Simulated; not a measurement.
# LiCu2Sr2O6, PBE: a self-consistent calculation at fixed positions

Program: an electronic-structure code (development build), plane waves with its own PAW datasets. The cell is a known structure type with other elements put in, then strained and with its atoms displaced. It was generated, and needn't be a real material.

## Input

Lengths are in Å, energies in eV and positions fractional. Keys for the starting density, mixing and convergence are left out.

```yaml
crystal:
  lattice:
    - [2.718062, 4.26981, 0.022071]
    - [2.778992, -4.309886, -0.041869]
    - [2.321922, -0.056853, -5.479475]
  atoms:
    - { symbol: Li, position: [0.999475, 0.997005, 0.003866] }
    - { symbol: Cu, position: [0.652038, 0.323345, 0.005184] }
    - { symbol: Cu, position: [0.324179, 0.662093, 0.00981] }
    - { symbol: Sr, position: [0.167123, 0.80871, 0.50929] }
    - { symbol: Sr, position: [0.850807, 0.19259, 0.466756] }
    - { symbol: O, position: [0.353375, 0.043099, 0.803325] }
    - { symbol: O, position: [0.94963, 0.640392, 0.224986] }
    - { symbol: O, position: [0.633841, 0.968717, 0.211] }
    - { symbol: O, position: [0.044613, 0.387274, 0.753908] }
    - { symbol: O, position: [0.737989, 0.76404, 0.846734] }
    - { symbol: O, position: [0.24422, 0.251539, 0.159598] }
kpoints:
  mp_grid: { grid: [4, 4, 4], shift: [0.5, 0.5, 0.0] }
magnetization:
  spin_polarized: false
scf:
  occupations: { method: fermi_dirac }
  lower_state_search: "off"
hamiltonian:
  pseudopotentials: { kind: paw }
  xc: pbe
basis:
  ecutwfc: 420
```

## Result

- Free energy: -23945.0048 eV per cell, -2176.8186 eV per atom (its zero depends on the PAW datasets)
- Energy extrapolated to zero smearing: -23944.8946 eV per cell
- Valence electrons: 97
- k-points at the start of the run: 32
- Spin: not polarised

Electrons near each atom are the smooth valence density's integral over a sphere (radii in Å: Li 1.40, Cu 1.40, Sr 1.40, O 0.95). The spheres may overlap, only waves up to 11 Å⁻¹ are summed, and the values aren't ionic charges.

| Atom | Electrons |
|---|---|
| Li 1 | 4.68 |
| Cu 2 | 18.88 |
| Cu 3 | 19.03 |
| Sr 4 | 8.54 |
| Sr 5 | 8.46 |
| O 6 | 5.54 |
| O 7 | 5.62 |
| O 8 | 5.62 |
| O 9 | 5.63 |
| O 10 | 5.58 |
| O 11 | 5.65 |

Long-wave Fourier components of the smooth valence density, as its integral over the cell times exp(-iG·r), in electrons:

| h k l | d, Å | Re | Im |
|---|---|---|---|
| 0 0 1 | 5.471 | 32.3 | -3.01 |
| 0 1 0 | 4.369 | -5.46 | -0.46 |
| 1 0 0 | 4.340 | -3.99 | -1.75 |
| 1 -1 0 | 4.289 | -20.7 | 0.13 |
| 0 1 1 | 4.198 | -15.5 | -0.43 |
| 1 0 1 | 4.128 | -19.1 | -0.62 |
| 1 -1 -1 | 3.400 | -3.76 | -1.92 |
| 1 -1 1 | 3.352 | -2.15 | -0.50 |
| 1 0 -1 | 2.957 | -21.1 | -0.98 |
| 0 1 -1 | 2.950 | -13.2 | -0.18 |
| 0 1 2 | 2.796 | -12.6 | 3.09 |
| 1 0 2 | 2.762 | -17.4 | -1.20 |
| 1 1 1 | 2.741 | 22.4 | 1.86 |
| 0 0 2 | 2.735 | 18.5 | -1.86 |

This state isn't known to be the ground state.
